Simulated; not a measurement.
# C2Rb2Pd, a composed functional: a self-consistent calculation at fixed positions

Program: an electronic-structure code (development build), plane waves with its own PAW datasets. The cell is strained, with displaced atoms. It was generated, and needn't be a real material.

## Input

Lengths are in Å, energies in eV and positions fractional. Keys for the starting density, mixing and convergence are left out.

```yaml
crystal:
  lattice:
    - [2.821375, 4.830835, 0.048693]
    - [-2.77801, 4.805798, 0.045674]
    - [0.00298, 0.053778, 5.333646]
  atoms:
    - { symbol: C, position: [0.001712, 0.994047, 0.388929] }
    - { symbol: C, position: [0.001319, 0.994469, 0.626046] }
    - { symbol: Rb, position: [0.336828, 0.33576, 0.271976] }
    - { symbol: Rb, position: [0.666681, 0.662846, 0.726776] }
    - { symbol: Pd, position: [0.000322, 0.999244, 0.000104] }
kpoints:
  mp_grid: { grid: [4, 4, 4], shift: [0.0, 0.5, 0.5] }
magnetization:
  spin_polarized: false
scf:
  occupations: { method: fermi_dirac, width: 0.0548 }
  lower_state_search: "off"
hamiltonian:
  pseudopotentials: { kind: paw }
  xc:
    exchange: { pbe: { weight: 1.0, kappa: 1.093, mu: 0.1449 } }
    correlation: lyp
basis:
  ecutwfc: 420
```

## Result

- Free energy: -13858.2345 eV per cell, -2771.6469 eV per atom (its zero depends on the PAW datasets)
- Energy extrapolated to zero smearing: -13858.2345 eV per cell
- Valence electrons: 44
- k-points at the start of the run: 32
- Spin: not polarised

Electrons near each atom are the smooth valence density's integral over a sphere (radii in Å: C 1.06, Rb 1.40, Pd 1.40). The spheres may overlap, only waves up to 11 Å⁻¹ are summed, and the values aren't ionic charges.

| Atom | Electrons |
|---|---|
| C 1 | 4.21 |
| C 2 | 4.26 |
| Rb 3 | 7.45 |
| Rb 4 | 7.45 |
| Pd 5 | 17.48 |

Long-wave Fourier components of the smooth valence density, as its integral over the cell times exp(-iG·r), in electrons:

| h k l | d, Å | Re | Im |
|---|---|---|---|
| 0 0 1 | 5.333 | 8.69 | 0.22 |
| 1 0 0 | 4.860 | 15.5 | -0.02 |
| 0 1 0 | 4.822 | 15.3 | 0.29 |
| 1 1 0 | 4.817 | 15.9 | 0.26 |
| 1 0 1 | 3.612 | 1.12 | 0.25 |
| 1 1 1 | 3.611 | 18.8 | 0.09 |
| 0 1 1 | 3.593 | 1.19 | 0.03 |
| 1 0 -1 | 3.573 | 18.5 | -0.31 |
| 0 1 -1 | 3.561 | 18.4 | -0.26 |
| 1 1 -1 | 3.540 | 0.93 | -0.17 |
| 1 -1 0 | 2.800 | 22.7 | -0.38 |
| 2 1 0 | 2.797 | 22.7 | -0.05 |
| 1 2 0 | 2.775 | 22.4 | 0.33 |
| 0 0 2 | 2.666 | 4.14 | -0.08 |

This state isn't known to be the ground state.
